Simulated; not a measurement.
# Ag3Br4, PBE: a self-consistent calculation at fixed positions

Program: an electronic-structure code (development build), plane waves with its own PAW datasets. The cell is a crystal's, with a point defect. It was generated, and needn't be a real material.

## Input

Lengths are in Å, energies in eV and positions fractional. Keys for the starting density, mixing and convergence are left out.

```yaml
crystal:
  lattice:
    - [-2.95219, 2.918371, 5.820818]
    - [2.909581, -2.844933, 5.762795]
    - [2.911393, 2.862159, 0.007708]
  atoms:
    - { symbol: Ag, position: [0.257434, 0.752477, 0.495617] }
    - { symbol: Ag, position: [0.755772, 0.245754, 0.485752] }
    - { symbol: Ag, position: [0.743517, 0.75559, 0.003093] }
    - { symbol: Br, position: [0.001309, 0.998778, 0.995454] }
    - { symbol: Br, position: [0.015334, 0.500022, 0.503365] }
    - { symbol: Br, position: [0.496209, 0.008773, 0.494736] }
    - { symbol: Br, position: [0.501975, 0.498186, 0.007181] }
kpoints:
  mp_grid: { grid: [3, 3, 5], shift: [0.5, 0.0, 0.0] }
magnetization:
  spin_polarized: false
scf:
  occupations: { method: fermi_dirac }
  lower_state_search: "off"
hamiltonian:
  pseudopotentials: { kind: paw }
  xc: pbe
basis:
  ecutwfc: 420
```

## Result

- Free energy: -33906.3899 eV per cell, -4843.7700 eV per atom (its zero depends on the PAW datasets)
- Energy extrapolated to zero smearing: -33906.2950 eV per cell
- Valence electrons: 85
- k-points at the start of the run: 23
- Spin: not polarised

Electrons near each atom are the smooth valence density's integral over a sphere (radii in Å: Ag 1.40, Br 1.40). The spheres may overlap, only waves up to 11 Å⁻¹ are summed, and the values aren't ionic charges.

| Atom | Electrons |
|---|---|
| Ag 1 | 17.81 |
| Ag 2 | 17.80 |
| Ag 3 | 17.80 |
| Br 4 | 6.02 |
| Br 5 | 5.97 |
| Br 6 | 5.99 |
| Br 7 | 6.01 |

Long-wave Fourier components of the smooth valence density, as its integral over the cell times exp(-iG·r), in electrons:

| h k l | d, Å | Re | Im |
|---|---|---|---|
| 1 0 0 | 6.748 | -0.90 | 16.6 |
| 0 1 0 | 6.658 | 1.31 | 16.9 |
| 1 1 0 | 5.791 | 16.6 | -0.59 |
| 1 -1 0 | 4.109 | -14.9 | 2.46 |
| 0 0 1 | 4.082 | -14.8 | -2.17 |
| 2 1 0 | 3.514 | -0.17 | -13.1 |
| 1 0 -1 | 3.511 | -1.54 | 13.9 |
| 0 1 1 | 3.505 | -0.69 | 14.0 |
| 1 2 0 | 3.476 | 0.90 | -13.9 |
| 1 0 1 | 3.475 | 0.73 | 14.7 |
| 0 1 -1 | 3.455 | 0.51 | 13.9 |
| 2 0 0 | 3.374 | -27.0 | 0.50 |
| 1 1 1 | 3.343 | -27.0 | -0.89 |
| 1 1 -1 | 3.330 | -26.9 | 1.79 |

This state isn't known to be the ground state.
